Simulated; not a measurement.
# CuNLi3, HSE06: a self-consistent calculation at fixed positions

Program: an electronic-structure code (development build), plane waves with its own PAW datasets. The cell is a known structure type with other elements put in, at an estimated volume. It was generated, and needn't be a real material.

## Input

Lengths are in Å, energies in eV and positions fractional. Keys for the starting density, mixing and convergence are left out.

```yaml
crystal:
  lattice:
    - [3.772316, 0.0, 0.0]
    - [0.0, 3.772316, 0.0]
    - [0.0, 0.0, 3.772316]
  atoms:
    - { symbol: Cu, position: [0.0, 0.0, 0.0], spin: 1.0 }
    - { symbol: "N", position: [0.5, 0.5, 0.5] }
    - { symbol: Li, position: [0.0, 0.5, 0.5] }
    - { symbol: Li, position: [0.5, 0.0, 0.5] }
    - { symbol: Li, position: [0.5, 0.5, 0.0] }
kpoints:
  mp_grid: { grid: [5, 5, 5], shift: [0, 0, 0] }
magnetization:
  spin_polarized: true
scf:
  occupations: { method: fermi_dirac }
hamiltonian:
  pseudopotentials: { kind: paw }
  xc: hse06
basis:
  ecutwfc: 420
```

## Result

- Free energy: -7621.9384 eV per cell, -1524.3877 eV per atom (its zero depends on the PAW datasets)
- Energy extrapolated to zero smearing: -7621.9276 eV per cell
- Valence electrons: 33
- k-points at the start of the run: 10
- Spin: collinear, with every site's spin moment under 0.01 μB

Electrons near each atom are the smooth valence density's integral over a sphere (radii in Å: Cu 1.40, N 1.02, Li 1.40). The spheres may overlap, only waves up to 11 Å⁻¹ are summed, and the values aren't ionic charges.

| Atom | Electrons |
|---|---|
| Cu 1 | 18.25 |
| N 2 | 4.77 |
| Li 3 | 3.73 |
| Li 4 | 3.73 |
| Li 5 | 3.73 |

Long-wave Fourier components of the smooth valence density, as its integral over the cell times exp(-iG·r), in electrons:

| h k l | d, Å | Re | Im |
|---|---|---|---|
| 0 0 1 | 3.772 | 9.65 | 0.00 |
| 0 1 0 | 3.772 | 9.65 | 0.00 |
| 1 0 0 | 3.772 | 9.65 | 0.00 |
| 0 1 1 | 2.667 | 15.2 | 0.00 |
| 0 1 -1 | 2.667 | 15.2 | 0.00 |
| 1 0 1 | 2.667 | 15.2 | 0.00 |
| 1 0 -1 | 2.667 | 15.2 | 0.00 |
| 1 1 0 | 2.667 | 15.2 | 0.00 |
| 1 -1 0 | 2.667 | 15.2 | 0.00 |
| 1 1 1 | 2.178 | 14.7 | 0.00 |
| 1 1 -1 | 2.178 | 14.7 | 0.00 |
| 1 -1 1 | 2.178 | 14.7 | 0.00 |
| 1 -1 -1 | 2.178 | 14.7 | 0.00 |
| 0 0 2 | 1.886 | 17.1 | 0.00 |

This state isn't known to be the ground state.
